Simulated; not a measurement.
# Eu2Sb2Ag2, r2SCAN: a self-consistent calculation at fixed positions

Program: an electronic-structure code (development build), plane waves with its own PAW datasets. The cell is a known structure type with other elements put in, then strained and with its atoms displaced. It was generated, and needn't be a real material.

## Input

Lengths are in Å, energies in eV and positions fractional. Keys for the starting density, mixing and convergence are left out.

```yaml
crystal:
  lattice:
    - [2.350376, 4.043604, -0.046502]
    - [-2.452623, 4.102637, 0.018554]
    - [-0.116787, -0.028967, 8.239585]
  atoms:
    - { symbol: Eu, position: [0.027613, 0.969298, 0.986265] }
    - { symbol: Eu, position: [0.02633, 0.958769, 0.512121] }
    - { symbol: Sb, position: [0.343047, 0.355517, 0.249572] }
    - { symbol: Sb, position: [0.700994, 0.673367, 0.745853] }
    - { symbol: Ag, position: [0.337624, 0.321898, 0.733721] }
    - { symbol: Ag, position: [0.63372, 0.677387, 0.258643] }
kpoints:
  mp_grid: { grid: [5, 4, 3], shift: [0.5, 0.5, 0.0] }
magnetization:
  spin_polarized: false
scf:
  occupations: { method: fermi_dirac }
  lower_state_search: standard
hamiltonian:
  pseudopotentials: { kind: paw }
  xc: r2scan
basis:
  ecutwfc: 500
```

## Result

- Free energy: -45755.9131 eV per cell, -7625.9855 eV per atom (its zero depends on the PAW datasets)
- Energy extrapolated to zero smearing: -45755.7398 eV per cell
- Valence electrons: 102
- k-points at the start of the run: 30
- Spin: not polarised

Electrons near each atom are the smooth valence density's integral over a sphere (radii in Å: Eu 1.40, Sb 1.40, Ag 1.40). The spheres may overlap, only waves up to 11 Å⁻¹ are summed, and the values aren't ionic charges.

| Atom | Electrons |
|---|---|
| Eu 1 | 14.69 |
| Eu 2 | 14.72 |
| Sb 3 | 13.26 |
| Sb 4 | 13.29 |
| Ag 5 | 18.19 |
| Ag 6 | 18.19 |

Long-wave Fourier components of the smooth valence density, as its integral over the cell times exp(-iG·r), in electrons:

| h k l | d, Å | Re | Im |
|---|---|---|---|
| 0 0 1 | 8.237 | -3.15 | 2.42 |
| 0 1 0 | 4.181 | -1.74 | 6.59 |
| 0 0 2 | 4.119 | -28.1 | -1.84 |
| 1 0 0 | 4.091 | -3.72 | -4.38 |
| 1 1 0 | 4.072 | -1.11 | 2.74 |
| 0 1 1 | 3.760 | 9.15 | 3.15 |
| 1 0 -1 | 3.705 | -3.22 | -6.24 |
| 0 1 -1 | 3.698 | -6.65 | -3.86 |
| 1 1 -1 | 3.661 | 9.46 | 3.36 |
| 1 1 1 | 3.640 | -6.89 | -5.60 |
| 1 0 1 | 3.625 | 5.87 | 6.75 |
| 0 1 2 | 2.965 | 35.5 | 4.18 |
| 1 0 -2 | 2.943 | 43.3 | -3.78 |
| 1 1 -2 | 2.906 | 35.1 | -1.20 |

This state isn't known to be the ground state.
